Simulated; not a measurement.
# OCF4, r2SCAN: a self-consistent calculation at fixed positions

Program: an electronic-structure code (development build), plane waves with its own PAW datasets. The system is an isolated atom, molecule or cluster in a periodic box.

## Input

Lengths are in Å, energies in eV and positions fractional. Keys for the starting density, mixing and convergence are left out.

```yaml
crystal:
  lattice:
    - [9.758657, 0.0, 0.0]
    - [0.0, 9.547286, 0.0]
    - [0.0, 0.0, 10.377308]
  atoms:
    - { symbol: O, position: [0.45874476, 0.410708652, 0.437926291] }
    - { symbol: C, position: [0.485595046, 0.472020852, 0.562897691] }
    - { symbol: F, position: [0.56518431, 0.465200181, 0.374679997] }
    - { symbol: F, position: [0.484066775, 0.592746077, 0.569572444] }
    - { symbol: F, position: [0.601567147, 0.407253923, 0.597751286] }
    - { symbol: F, position: [0.398432853, 0.415950763, 0.625320003] }
kpoints:
  mp_grid: { grid: [1, 1, 1], shift: [0.0, 0.0, 0.0] }
magnetization:
  spin_polarized: false
scf:
  occupations: { method: fermi_dirac }
  lower_state_search: "off"
hamiltonian:
  pseudopotentials: { kind: paw }
  xc: r2scan
basis:
  ecutwfc: 500
```

## Result

- Free energy: -4051.1471 eV per cell, -675.1912 eV per atom (its zero depends on the PAW datasets)
- Energy extrapolated to zero smearing: -4051.1471 eV per cell
- Valence electrons: 38
- k-points at the start of the run: 1
- Spin: not polarised

Electrons near each atom are the smooth valence density's integral over a sphere (radii in Å: O 0.95, C 1.06, F 0.96). The spheres may overlap, only waves up to 11 Å⁻¹ are summed, and the values aren't ionic charges.

| Atom | Electrons |
|---|---|
| O 1 | 5.98 |
| C 2 | 7.63 |
| F 3 | 6.87 |
| F 4 | 7.13 |
| F 5 | 6.92 |
| F 6 | 7.11 |

Long-wave Fourier components of the smooth valence density, as its integral over the cell times exp(-iG·r), in electrons:

| h k l | d, Å | Re | Im |
|---|---|---|---|
| 0 0 1 | 10.377 | -30.2 | 5.98 |
| 1 0 0 | 9.759 | -33.2 | 0.28 |
| 0 1 0 | 9.547 | -32.4 | -8.76 |
| 1 0 1 | 7.109 | 28.9 | -4.67 |
| 1 0 -1 | 7.109 | 24.4 | 4.40 |
| 0 1 1 | 7.026 | 26.7 | 2.01 |
| 0 1 -1 | 7.026 | 24.7 | 10.9 |
| 1 1 0 | 6.824 | 28.7 | 6.43 |
| 1 -1 0 | 6.824 | 28.1 | -7.30 |
| 1 1 1 | 5.702 | -25.4 | -1.60 |
| 1 1 -1 | 5.702 | -20.6 | -8.02 |
| 1 -1 1 | 5.702 | -24.2 | 8.74 |
| 1 -1 -1 | 5.702 | -20.4 | 1.86 |
| 0 0 2 | 5.189 | 12.1 | -9.29 |

This state isn't known to be the ground state.
